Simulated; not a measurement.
# Ru2TbSi2, r2SCAN: a self-consistent calculation at fixed positions

Program: an electronic-structure code (development build), plane waves with its own PAW datasets. The cell is strained, with displaced atoms. It was generated, and needn't be a real material.

## Input

Lengths are in Å, energies in eV and positions fractional. Keys for the starting density, mixing and convergence are left out.

```yaml
crystal:
  lattice:
    - [0.015421, 4.145648, -0.015545]
    - [4.049874, 0.015421, 0.189855]
    - [1.813726, 2.098459, -4.518344]
  atoms:
    - { symbol: Ru, position: [0.766324, 0.266602, 0.479255] }
    - { symbol: Ru, position: [0.245723, 0.754582, 0.505214] }
    - { symbol: Tb, position: [0.008361, 0.003342, 0.009912] }
    - { symbol: Si, position: [0.363098, 0.367711, 0.250402] }
    - { symbol: Si, position: [0.61911, 0.609069, 0.748729] }
kpoints:
  mp_grid: { grid: [5, 5, 4], shift: [0.5, 0.5, 0.5] }
magnetization:
  spin_polarized: false
scf:
  occupations: { method: fermi_dirac }
  lower_state_search: standard
hamiltonian:
  pseudopotentials: { kind: paw }
  xc: r2scan
basis:
  ecutwfc: 500
```

## Result

- Free energy: -23014.7191 eV per cell, -4602.9438 eV per atom (its zero depends on the PAW datasets)
- Energy extrapolated to zero smearing: -23014.6523 eV per cell
- Valence electrons: 59
- k-points at the start of the run: 50
- Spin: not polarised

Electrons near each atom are the smooth valence density's integral over a sphere (radii in Å: Ru 1.40, Tb 1.40, Si 1.40). The spheres may overlap, only waves up to 11 Å⁻¹ are summed, and the values aren't ionic charges.

| Atom | Electrons |
|---|---|
| Ru 1 | 15.71 |
| Ru 2 | 15.64 |
| Tb 3 | 16.90 |
| Si 4 | 4.33 |
| Si 5 | 4.24 |

Long-wave Fourier components of the smooth valence density, as its integral over the cell times exp(-iG·r), in electrons:

| h k l | d, Å | Re | Im |
|---|---|---|---|
| 0 0 1 | 4.590 | -10.7 | -2.19 |
| 0 1 0 | 3.830 | 10.0 | -0.43 |
| 1 0 1 | 3.790 | 11.2 | -1.71 |
| 1 0 0 | 3.767 | 12.5 | -0.92 |
| 0 1 1 | 3.573 | 9.79 | -1.24 |
| 1 1 1 | 2.904 | -5.64 | -0.17 |
| 1 -1 0 | 2.880 | -5.52 | -0.93 |
| 0 1 -1 | 2.557 | 12.9 | 0.25 |
| 1 1 0 | 2.526 | 25.9 | -2.43 |
| 1 -1 1 | 2.524 | 26.0 | 0.32 |
| 1 0 2 | 2.472 | 8.81 | -1.74 |
| 1 0 -1 | 2.452 | 8.16 | 0.32 |
| 1 1 2 | 2.388 | 24.2 | -1.97 |
| 1 -1 -1 | 2.363 | 24.0 | -0.01 |

This state isn't known to be the ground state.
